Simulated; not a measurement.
# V2F6K2, r2SCAN +U: a self-consistent calculation at fixed positions

Program: an electronic-structure code (development build), plane waves with its own PAW datasets. The cell matches entry 4344527 of the Crystallography Open Database, at 1.012 times its volume per atom.

## Input

Lengths are in Å, energies in eV and positions fractional. Keys for the starting density, mixing and convergence are left out.

```yaml
crystal:
  lattice:
    - [4.14688017, 4.14688017, 0.0]
    - [0.0, 4.14688017, 4.14688017]
    - [4.14688017, 0.0, 4.14688017]
  atoms:
    - { symbol: V, position: [0.25, 0.25, 0.25], spin: 2.0 }
    - { symbol: V, position: [0.75, 0.75, 0.75], spin: -2.0 }
    - { symbol: F, position: [0.0, 0.5, 0.5], spin: 0.0 }
    - { symbol: F, position: [0.5, 0.0, 0.0], spin: 0.0 }
    - { symbol: F, position: [0.0, 0.5, 0.0], spin: 0.0 }
    - { symbol: F, position: [0.5, 0.0, 0.5], spin: 0.0 }
    - { symbol: F, position: [0.0, 0.0, 0.5], spin: 0.0 }
    - { symbol: F, position: [0.5, 0.5, 0.0], spin: 0.0 }
    - { symbol: K, position: [0.0, 0.0, 0.0], spin: 0.0 }
    - { symbol: K, position: [0.5, 0.5, 0.5], spin: 0.0 }
kpoints:
  mp_grid: { grid: [4, 4, 4], shift: [0.0, 0.0, 0.0] }
magnetization:
  spin_polarized: true
scf:
  occupations: { method: fermi_dirac }
hamiltonian:
  pseudopotentials: { kind: paw }
  xc: r2scan
  hubbard:
    projectors: all-electron-ortho-atomic
    sites: [{ species: V, l: d, u: 7.66, j: 0.94 }]
basis:
  ecutwfc: 500
```

## Result

- Free energy: -13789.0986 eV per cell, -1378.9099 eV per atom (its zero depends on the PAW datasets)
- Energy extrapolated to zero smearing: -13789.0986 eV per cell
- Valence electrons: 86
- k-points at the start of the run: 8
- Spin: collinear
- Total spin moment of the cell: about 0.0 μB

Electrons near each atom are the smooth valence density's integral over a sphere (radii in Å: V 1.40, F 0.96, K 1.40). The spheres may overlap, only waves up to 11 Å⁻¹ are summed, and the values aren't ionic charges. The spin moments are the program's own, from other spheres that don't overlap.

| Atom | Electrons | Spin moment, μB |
|---|---|---|
| V 1 | 12.22 | 2.29 |
| V 2 | 12.22 | -2.29 |
| F 3 | 6.79 | 0.00 |
| F 4 | 6.79 | 0.00 |
| F 5 | 6.79 | 0.00 |
| F 6 | 6.79 | 0.00 |
| F 7 | 6.79 | 0.00 |
| F 8 | 6.79 | 0.00 |
| K 9 | 7.83 | 0.00 |
| K 10 | 7.83 | 0.00 |

Long-wave Fourier components of the smooth valence density, as its integral over the cell times exp(-iG·r), in electrons:

| h k l | d, Å | Re | Im |
|---|---|---|---|
| 0 1 1 | 4.147 | -19.7 | 0.00 |
| 1 0 1 | 4.147 | -19.7 | 0.00 |
| 1 1 0 | 4.147 | -19.7 | 0.00 |
| 1 2 1 | 2.932 | 15.3 | 0.00 |
| 2 1 1 | 2.932 | 15.3 | 0.00 |
| 0 1 -1 | 2.932 | 15.3 | 0.00 |
| 1 0 -1 | 2.932 | 15.3 | 0.00 |
| 1 1 2 | 2.932 | 15.3 | 0.00 |
| 1 -1 0 | 2.932 | 15.3 | 0.00 |
| 0 0 2 | 2.394 | 22.4 | 0.00 |
| 0 2 0 | 2.394 | 22.4 | 0.00 |
| 2 0 0 | 2.394 | 22.4 | 0.00 |
| 2 2 2 | 2.394 | 22.4 | 0.00 |
| 0 2 2 | 2.073 | 43.5 | 0.00 |

This state isn't known to be the ground state.
